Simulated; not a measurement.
# HNd, PBE0: a self-consistent calculation at fixed positions

Program: an electronic-structure code (development build), plane waves with its own PAW datasets. The cell is a known structure type with other elements put in, at an estimated volume. It was generated, and needn't be a real material.

## Input

Lengths are in Å, energies in eV and positions fractional. Keys for the starting density, mixing and convergence are left out.

```yaml
crystal:
  lattice:
    - [0.0, 2.525174, 2.525174]
    - [2.525174, 0.0, 2.525174]
    - [2.525174, 2.525174, 0.0]
  atoms:
    - { symbol: H, position: [0.0, 0.0, 0.0] }
    - { symbol: Nd, position: [0.5, 0.5, 0.5] }
kpoints:
  mp_grid: { grid: [4, 4, 4], shift: [0, 0, 0] }
magnetization:
  spin_polarized: false
scf:
  occupations: { method: fermi_dirac }
hamiltonian:
  pseudopotentials: { kind: paw }
  xc: pbe0
basis:
  ecutwfc: 420
```

## Result

The hybrid ran on the mesh above. Its free energy and density were then corrected to a 6×6×6 mesh, by adding the change that a PBE run showed between the two meshes.

- Free energy: -7345.4841 eV per cell, -3672.7421 eV per atom (its zero depends on the PAW datasets)
- Valence electrons: 15
- Spin: not polarised

Electrons near each atom are the smooth valence density's integral over a sphere (radii in Å: H 0.66, Nd 1.40). The spheres may overlap, only waves up to 11 Å⁻¹ are summed, and the values aren't ionic charges.

| Atom | Electrons |
|---|---|
| H 1 | 0.65 |
| Nd 2 | 11.61 |

Long-wave Fourier components of the smooth valence density, as its integral over the cell times exp(-iG·r), in electrons:

| h k l | d, Å | Re | Im |
|---|---|---|---|
| 0 0 1 | 2.916 | -5.60 | 0.00 |
| 0 1 0 | 2.916 | -5.60 | 0.00 |
| 1 0 0 | 2.916 | -5.60 | 0.00 |
| 1 1 1 | 2.916 | -5.63 | 0.00 |
| 0 1 1 | 2.525 | 5.67 | 0.00 |
| 1 0 1 | 2.525 | 5.67 | 0.00 |
| 1 1 0 | 2.525 | 5.67 | 0.00 |
| 0 1 -1 | 1.786 | 2.75 | 0.00 |
| 1 0 -1 | 1.786 | 2.70 | 0.00 |
| 1 1 2 | 1.786 | 2.64 | 0.00 |
| 1 -1 0 | 1.786 | 2.70 | 0.00 |
| 1 2 1 | 1.786 | 2.64 | 0.00 |
| 2 1 1 | 1.786 | 2.72 | 0.00 |
| 0 1 2 | 1.523 | -0.90 | 0.00 |

A later search on this cell and these settings reached a lower state, so the state above isn't the ground state.
